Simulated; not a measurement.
# In2Br2, PBEsol with spin-orbit coupling: a self-consistent calculation at fixed positions

Program: an electronic-structure code (development build), plane waves with its own PAW datasets. The cell matches entry 9008982 of the Crystallography Open Database, at 1.011 times its volume per atom.

## Input

Lengths are in Å, energies in eV and positions fractional. Keys for the starting density, mixing and convergence are left out.

```yaml
crystal:
  lattice:
    - [4.476676, 0.0, 0.0]
    - [2.238338, -6.218164, 0.0]
    - [0.0, 0.0, -4.747686]
  atoms:
    - { symbol: In, position: [0.386, 0.228, 0.75] }
    - { symbol: In, position: [0.614, 0.772, 0.25] }
    - { symbol: Br, position: [0.16, 0.68, 0.75] }
    - { symbol: Br, position: [0.84, 0.32, 0.25] }
kpoints:
  mp_grid: { grid: [4, 3, 4], shift: [0.5, 0.0, 0.0] }
magnetization:
  noncollinear: true
  spin_orbit: true
scf:
  occupations: { method: gaussian, width: 0.2296 }
hamiltonian:
  pseudopotentials: { kind: paw_fr }
  xc: pbesol
basis:
  ecutwfc: 420
```

## Result

- Free energy: -16530.5470 eV per cell, -4132.6368 eV per atom (its zero depends on the PAW datasets)
- Energy extrapolated to zero smearing: -16530.5470 eV per cell
- Valence electrons: 40
- k-points at the start of the run: 18
- Spin: spinor wavefunctions, with every site's spin moment under 0.01 μB

Electrons near each atom are the smooth valence density's integral over a sphere (radii in Å: In 1.40, Br 1.40). The spheres may overlap, only waves up to 11 Å⁻¹ are summed, and the values aren't ionic charges.

| Atom | Electrons |
|---|---|
| In 1 | 11.26 |
| In 2 | 11.26 |
| Br 3 | 6.03 |
| Br 4 | 6.03 |

Long-wave Fourier components of the smooth valence density, as its integral over the cell times exp(-iG·r), in electrons:

| h k l | d, Å | Re | Im |
|---|---|---|---|
| 0 1 0 | 6.218 | -1.76 | 0.00 |
| 1 0 0 | 4.212 | -9.56 | 0.00 |
| 1 1 0 | 4.212 | -9.56 | 0.00 |
| 0 1 1 | 3.773 | 10.3 | 0.00 |
| 0 1 -1 | 3.773 | -10.3 | 0.00 |
| 1 0 1 | 3.151 | 15.6 | 0.00 |
| 1 0 -1 | 3.151 | -15.6 | 0.00 |
| 1 1 1 | 3.151 | -15.6 | 0.00 |
| 1 1 -1 | 3.151 | 15.6 | 0.00 |
| 0 2 0 | 3.109 | -18.7 | 0.00 |
| 1 2 0 | 3.042 | 2.41 | 0.00 |
| 1 -1 0 | 3.042 | 2.41 | 0.00 |
| 0 2 1 | 2.601 | 6.89 | 0.00 |
| 0 2 -1 | 2.601 | -6.89 | 0.00 |

This state isn't known to be the ground state.
